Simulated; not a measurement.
# CoFe, PBE: a self-consistent calculation at fixed positions

Program: an electronic-structure code (development build), plane waves with its own PAW datasets. The cell is a known structure type with other elements put in, at an estimated volume. It was generated, and needn't be a real material.

## Input

Lengths are in Å, energies in eV and positions fractional. Keys for the starting density, mixing and convergence are left out.

```yaml
crystal:
  lattice:
    - [2.76589633, 0.0, 0.0]
    - [0.0, 2.76589633, 0.0]
    - [0.0, 0.0, 2.76589633]
  atoms:
    - { symbol: Co, position: [0.0, 0.0, 0.0], spin: 1.87, spin_axis: [-0.08345, 0.93941, 0.33249] }
    - { symbol: Fe, position: [0.5, 0.5, 0.5], spin: 2.49, spin_axis: [-0.41452, 0.17967, 0.89213] }
kpoints:
  mp_grid: { grid: [6, 6, 6], shift: [0.0, 0.0, 0.0] }
magnetization:
  noncollinear: true
  spin_orbit: false
scf:
  occupations: { method: cold, width: 0.0438 }
hamiltonian:
  pseudopotentials: { kind: paw }
  xc: pbe
basis:
  ecutwfc: 420
```

## Result

The moments were held by a constraint that the input above leaves out: spin_locking {"lock_directions": true}.

- Free energy: -9606.2619 eV per cell, -4803.1309 eV per atom (its zero depends on the PAW datasets)
- Energy extrapolated to zero smearing: -9606.2621 eV per cell
- Valence electrons: 33
- k-points at the start of the run: 20
- Spin: spinor wavefunctions
- Total spin moment of the cell: about (-1.1, 1.9, 2.7) μB

Electrons near each atom are the smooth valence density's integral over a sphere (radii in Å: Co 1.39, Fe 1.40). The spheres may overlap, only waves up to 11 Å⁻¹ are summed, and the values aren't ionic charges. The spin moments are the program's own, under a smooth weight round each atom that overlaps its neighbours', so an atom can show some of a neighbour's spin and they needn't add up to the total.

| Atom | Electrons | Spin moment (x, y, z), μB |
|---|---|---|
| Co 1 | 17.16 | -0.16, 1.41, 0.57 |
| Fe 2 | 16.12 | -0.99, 0.46, 2.14 |

Long-wave Fourier components of the smooth valence density, as its integral over the cell times exp(-iG·r), in electrons:

| h k l | d, Å | Re | Im |
|---|---|---|---|
| 0 0 1 | 2.766 | 1.17 | 0.00 |
| 0 1 0 | 2.766 | 1.17 | 0.00 |
| 1 0 0 | 2.766 | 1.17 | 0.00 |
| 0 1 1 | 1.956 | 17.5 | 0.00 |
| 0 1 -1 | 1.956 | 17.5 | 0.00 |
| 1 0 1 | 1.956 | 17.5 | 0.00 |
| 1 0 -1 | 1.956 | 17.5 | 0.00 |
| 1 1 0 | 1.956 | 17.5 | 0.00 |
| 1 -1 0 | 1.956 | 17.5 | 0.00 |
| 1 1 1 | 1.597 | 1.15 | 0.00 |
| 1 1 -1 | 1.597 | 1.15 | 0.00 |
| 1 -1 1 | 1.597 | 1.15 | 0.00 |
| 1 -1 -1 | 1.597 | 1.15 | 0.00 |
| 0 0 2 | 1.383 | 11.5 | 0.00 |
